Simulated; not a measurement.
# SrCoO3, r2SCAN: a self-consistent calculation at fixed positions

Program: an electronic-structure code (development build), plane waves with its own PAW datasets. The cell is strained, with displaced atoms. It was generated, and needn't be a real material.

## Input

Lengths are in Å, energies in eV and positions fractional. Keys for the starting density, mixing and convergence are left out.

```yaml
crystal:
  lattice:
    - [3.928425, -0.013124, 0.030194]
    - [-0.013124, 3.841624, -0.023507]
    - [0.030194, -0.023507, 3.754057]
  atoms:
    - { symbol: Sr, position: [0.996618, 0.082711, 0.966646] }
    - { symbol: Co, position: [0.560119, 0.490748, 0.463103] }
    - { symbol: O, position: [0.46849, 0.465756, 0.995905] }
    - { symbol: O, position: [0.99901, 0.484503, 0.494605] }
    - { symbol: O, position: [0.53385, 0.999827, 0.453893] }
kpoints:
  mp_grid: { grid: [5, 5, 5], shift: [0.5, 0.0, 0.0] }
magnetization:
  spin_polarized: false
scf:
  occupations: { method: fermi_dirac, width: 0.1059 }
  lower_state_search: "off"
hamiltonian:
  pseudopotentials: { kind: paw }
  xc: r2scan
basis:
  ecutwfc: 500
```

## Result

- Free energy: -10393.2370 eV per cell, -2078.6474 eV per atom (its zero depends on the PAW datasets)
- Energy extrapolated to zero smearing: -10393.1371 eV per cell
- Valence electrons: 45
- k-points at the start of the run: 63
- Spin: not polarised

Electrons near each atom are the smooth valence density's integral over a sphere (radii in Å: Sr 1.40, Co 1.39, O 0.95). The spheres may overlap, only waves up to 11 Å⁻¹ are summed, and the values aren't ionic charges.

| Atom | Electrons |
|---|---|
| Sr 1 | 8.18 |
| Co 2 | 17.93 |
| O 3 | 5.70 |
| O 4 | 5.73 |
| O 5 | 5.66 |

Long-wave Fourier components of the smooth valence density, as the integral over the cell of the density times exp(-iG·r), in electrons:

| h k l | d, Å | Re | Im |
|---|---|---|---|
| 1 0 0 | 3.928 | -11.6 | 5.35 |
| 0 1 0 | 3.841 | -13.4 | -5.37 |
| 0 0 1 | 3.753 | -12.3 | -3.39 |
| 1 -1 0 | 2.756 | 10.1 | -1.65 |
| 1 1 0 | 2.737 | 10.3 | -3.58 |
| 1 0 1 | 2.735 | 11.5 | -1.59 |
| 0 1 -1 | 2.701 | 10.6 | -4.08 |
| 1 0 -1 | 2.693 | 8.87 | -10.1 |
| 0 1 1 | 2.668 | 11.1 | 0.47 |
| 1 -1 1 | 2.243 | 2.45 | 4.29 |
| 1 1 1 | 2.214 | 2.45 | 2.33 |
| 1 1 -1 | 2.209 | 3.06 | 3.48 |
| 1 -1 -1 | 2.200 | 4.49 | 5.14 |
| 2 0 0 | 1.964 | 17.4 | -6.37 |

This state isn't known to be the ground state. Spin polarisation was switched off, and a magnetic state may lie much lower.
